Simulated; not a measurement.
# Mn4, r2SCAN +U: a self-consistent calculation at fixed positions

Program: an electronic-structure code (development build), plane waves with its own PAW datasets. The cell is strained, with displaced atoms. It was generated, and needn't be a real material.

## Input

Lengths are in Å, energies in eV and positions fractional. Keys for the starting density, mixing and convergence are left out.

```yaml
crystal:
  lattice:
    - [-1.560907, 4.639519, 1.524161]
    - [1.434161, 1.479857, 4.645684]
    - [1.444184, 1.521469, -1.565773]
  atoms:
    - { symbol: Mn, position: [0.980597, 0.063669, 0.016706], spin: 4.5 }
    - { symbol: Mn, position: [0.473978, 0.534986, 0.117877], spin: 4.5 }
    - { symbol: Mn, position: [0.480993, 0.994674, 0.625062], spin: 4.5 }
    - { symbol: Mn, position: [0.996914, 0.568906, 0.587902], spin: 4.5 }
kpoints:
  mp_grid: { grid: [4, 4, 7], shift: [0.5, 0.5, 0.0] }
magnetization:
  spin_polarized: true
scf:
  occupations: { method: fermi_dirac }
hamiltonian:
  pseudopotentials: { kind: paw }
  xc: r2scan
  hubbard:
    projectors: all-electron-ortho-atomic
    sites: [{ species: Mn, l: d, u_eff: 5.6 }]
basis:
  ecutwfc: 500
```

## Result

- Free energy: -15606.8296 eV per cell, -3901.7074 eV per atom (its zero depends on the PAW datasets)
- Energy extrapolated to zero smearing: -15606.8053 eV per cell
- Valence electrons: 60
- k-points at the start of the run: 56
- Spin: collinear
- Total spin moment of the cell: about 0.0 μB

Electrons near each atom are the smooth valence density's integral over a sphere (radii in Å: Mn 1.40). The spheres may overlap, only waves up to 11 Å⁻¹ are summed, and the values aren't ionic charges. The spin moments are the program's own, from other spheres that don't overlap.

| Atom | Electrons | Spin moment, μB |
|---|---|---|
| Mn 1 | 14.45 | 4.20 |
| Mn 2 | 14.47 | -4.19 |
| Mn 3 | 14.46 | 4.19 |
| Mn 4 | 14.45 | -4.21 |

Long-wave Fourier components of the smooth valence density, as its integral over the cell times exp(-iG·r), in electrons:

| h k l | d, Å | Re | Im |
|---|---|---|---|
| 1 1 0 | 4.343 | 0.69 | -1.01 |
| 1 0 0 | 4.337 | 0.15 | -1.74 |
| 0 1 0 | 4.262 | 0.45 | 3.46 |
| 2 1 0 | 2.522 | 0.30 | 3.57 |
| 0 1 -1 | 2.505 | 3.64 | -12.8 |
| 1 2 0 | 2.477 | -4.54 | -11.6 |
| 1 0 1 | 2.477 | 0.78 | 4.09 |
| 1 -1 0 | 2.474 | -0.92 | 3.16 |
| 0 0 1 | 2.417 | 1.54 | 4.01 |
| 1 -1 1 | 2.201 | 29.5 | -5.62 |
| 2 2 0 | 2.172 | 28.0 | -8.68 |
| 2 0 0 | 2.169 | 31.3 | 6.74 |
| 1 1 -1 | 2.139 | 26.7 | 11.2 |
| 0 2 0 | 2.131 | 25.7 | -14.6 |

This state isn't known to be the ground state.
